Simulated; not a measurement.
# Mo4Se8Ga, PBE: a self-consistent calculation at fixed positions

Program: an electronic-structure code (development build), plane waves with its own PAW datasets. The cell is disordered. It was generated, and needn't be a real material.

## Input

Lengths are in Å, energies in eV and positions fractional. Keys for the starting density, mixing and convergence are left out.

```yaml
crystal:
  lattice:
    - [5.712319, 0.212146, -0.361843]
    - [1.246159, 7.634937, 0.150844]
    - [0.419806, -0.442, 6.241774]
  atoms:
    - { symbol: Mo, position: [0.50691, 0.403948, 0.620294] }
    - { symbol: Mo, position: [0.311167, 0.222055, 0.986938] }
    - { symbol: Mo, position: [0.950472, 0.975703, 0.920261] }
    - { symbol: Mo, position: [0.762898, 0.617908, 0.326176] }
    - { symbol: Se, position: [0.811656, 0.36046, 0.981096] }
    - { symbol: Se, position: [0.266478, 0.586761, 0.273995] }
    - { symbol: Se, position: [0.451187, 0.043854, 0.581179] }
    - { symbol: Se, position: [0.98195, 0.902799, 0.469511] }
    - { symbol: Se, position: [0.42556, 0.759295, 0.792213] }
    - { symbol: Se, position: [0.075247, 0.59794, 0.891196] }
    - { symbol: Se, position: [0.345359, 0.904641, 0.210568] }
    - { symbol: Se, position: [0.697416, 0.160549, 0.28048] }
    - { symbol: Ga, position: [0.094106, 0.263281, 0.405291] }
kpoints:
  mp_grid: { grid: [3, 3, 3], shift: [0.5, 0.0, 0.5] }
magnetization:
  spin_polarized: false
scf:
  occupations: { method: fermi_dirac }
  lower_state_search: "off"
hamiltonian:
  pseudopotentials: { kind: paw }
  xc: pbe
basis:
  ecutwfc: 420
```

## Result

- Free energy: -67349.3770 eV per cell, -5180.7213 eV per atom (its zero depends on the PAW datasets)
- Energy extrapolated to zero smearing: -67349.1105 eV per cell
- Valence electrons: 197
- k-points at the start of the run: 14
- Spin: not polarised

Electrons near each atom are the smooth valence density's integral over a sphere (radii in Å: Mo 1.40, Se 1.40, Ga 1.40). The spheres may overlap, only waves up to 11 Å⁻¹ are summed, and the values aren't ionic charges.

| Atom | Electrons |
|---|---|
| Mo 1 | 12.26 |
| Mo 2 | 12.26 |
| Mo 3 | 12.18 |
| Mo 4 | 12.19 |
| Se 5 | 14.98 |
| Se 6 | 14.98 |
| Se 7 | 15.03 |
| Se 8 | 14.98 |
| Se 9 | 14.89 |
| Se 10 | 14.91 |
| Se 11 | 15.00 |
| Se 12 | 15.06 |
| Ga 13 | 11.86 |

Long-wave Fourier components of the smooth valence density, as the integral over the cell of the density times exp(-iG·r), in electrons:

| h k l | d, Å | Re | Im |
|---|---|---|---|
| 0 1 0 | 7.581 | 7.14 | -1.15 |
| 0 0 1 | 6.266 | -0.36 | -15.5 |
| 1 0 0 | 5.616 | -2.52 | -16.3 |
| 1 1 0 | 5.007 | 12.3 | 0.81 |
| 0 1 -1 | 4.929 | -7.98 | 1.45 |
| 0 1 1 | 4.737 | -19.4 | -3.78 |
| 1 0 1 | 4.202 | 16.0 | -9.49 |
| 1 0 -1 | 4.163 | 8.66 | 5.48 |
| 1 -1 0 | 4.141 | -22.9 | -6.45 |
| 1 1 -1 | 3.947 | 4.05 | -5.63 |
| 1 1 1 | 3.877 | 0.97 | -10.4 |
| 0 2 0 | 3.791 | 3.60 | -2.82 |
| 1 -1 1 | 3.502 | -14.8 | 10.3 |
| 1 2 0 | 3.474 | 2.28 | 6.23 |

This state isn't known to be the ground state.
